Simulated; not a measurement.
# SNd, a composed functional: a self-consistent calculation at fixed positions

Program: an electronic-structure code (development build), plane waves with its own PAW datasets. The cell is a known structure type with other elements put in, at an estimated volume. It was generated, and needn't be a real material.

## Input

Lengths are in Å, energies in eV and positions fractional. Keys for the starting density, mixing and convergence are left out.

```yaml
crystal:
  lattice:
    - [0.0, 2.785652, 2.785652]
    - [2.785652, 0.0, 2.785652]
    - [2.785652, 2.785652, 0.0]
  atoms:
    - { symbol: S, position: [0.5, 0.5, 0.5], spin: 0.0 }
    - { symbol: Nd, position: [0.0, 0.0, 0.0], spin: 3.0 }
kpoints:
  mp_grid: { grid: [3, 3, 3], shift: [0, 0, 0] }
magnetization:
  spin_polarized: true
scf:
  occupations: { method: fermi_dirac }
  lower_state_search: full
hamiltonian:
  pseudopotentials: { kind: paw }
  xc:
    exchange: pbe
    correlation: pbe
    exx: { coeff: 0.144, omega: 0.26 }
basis:
  ecutwfc: 420
```

## Result

The hybrid ran on the mesh above. Its free energy and density were then corrected to a 6×6×6 mesh, by adding the change that a PBE run showed between the two meshes.

- Free energy: -8239.1518 eV per cell, -4119.5759 eV per atom (its zero depends on the PAW datasets)
- Valence electrons: 20
- Spin: collinear
- Total spin moment of the cell: about 3.5 μB

Electrons near each atom are the smooth valence density's integral over a sphere (radii in Å: S 1.32, Nd 1.40). The spheres may overlap, only waves up to 11 Å⁻¹ are summed, and the values aren't ionic charges. The spin moments are the program's own, from other spheres that don't overlap.

| Atom | Electrons | Spin moment, μB |
|---|---|---|
| S 1 | 5.57 | -0.02 |
| Nd 2 | 11.63 | 3.22 |

Long-wave Fourier components of the smooth valence density, as its integral over the cell times exp(-iG·r), in electrons:

| h k l | d, Å | Re | Im |
|---|---|---|---|
| 0 0 1 | 3.217 | 4.15 | 0.00 |
| 0 1 0 | 3.217 | 4.14 | 0.00 |
| 1 0 0 | 3.217 | 4.14 | 0.00 |
| 1 1 1 | 3.217 | 4.14 | 0.00 |
| 0 1 1 | 2.786 | 8.26 | 0.00 |
| 1 0 1 | 2.786 | 8.26 | 0.00 |
| 1 1 0 | 2.786 | 8.26 | 0.00 |
| 0 1 -1 | 1.970 | 3.77 | 0.00 |
| 1 0 -1 | 1.970 | 3.77 | 0.00 |
| 1 1 2 | 1.970 | 3.77 | 0.00 |
| 1 2 1 | 1.970 | 3.78 | 0.00 |
| 1 -1 0 | 1.970 | 3.78 | 0.00 |
| 2 1 1 | 1.970 | 3.78 | 0.00 |
| 0 1 2 | 1.680 | 1.63 | 0.00 |

This state isn't known to be the ground state. An open f shell has many self-consistent states, and a run often ends in a higher one.
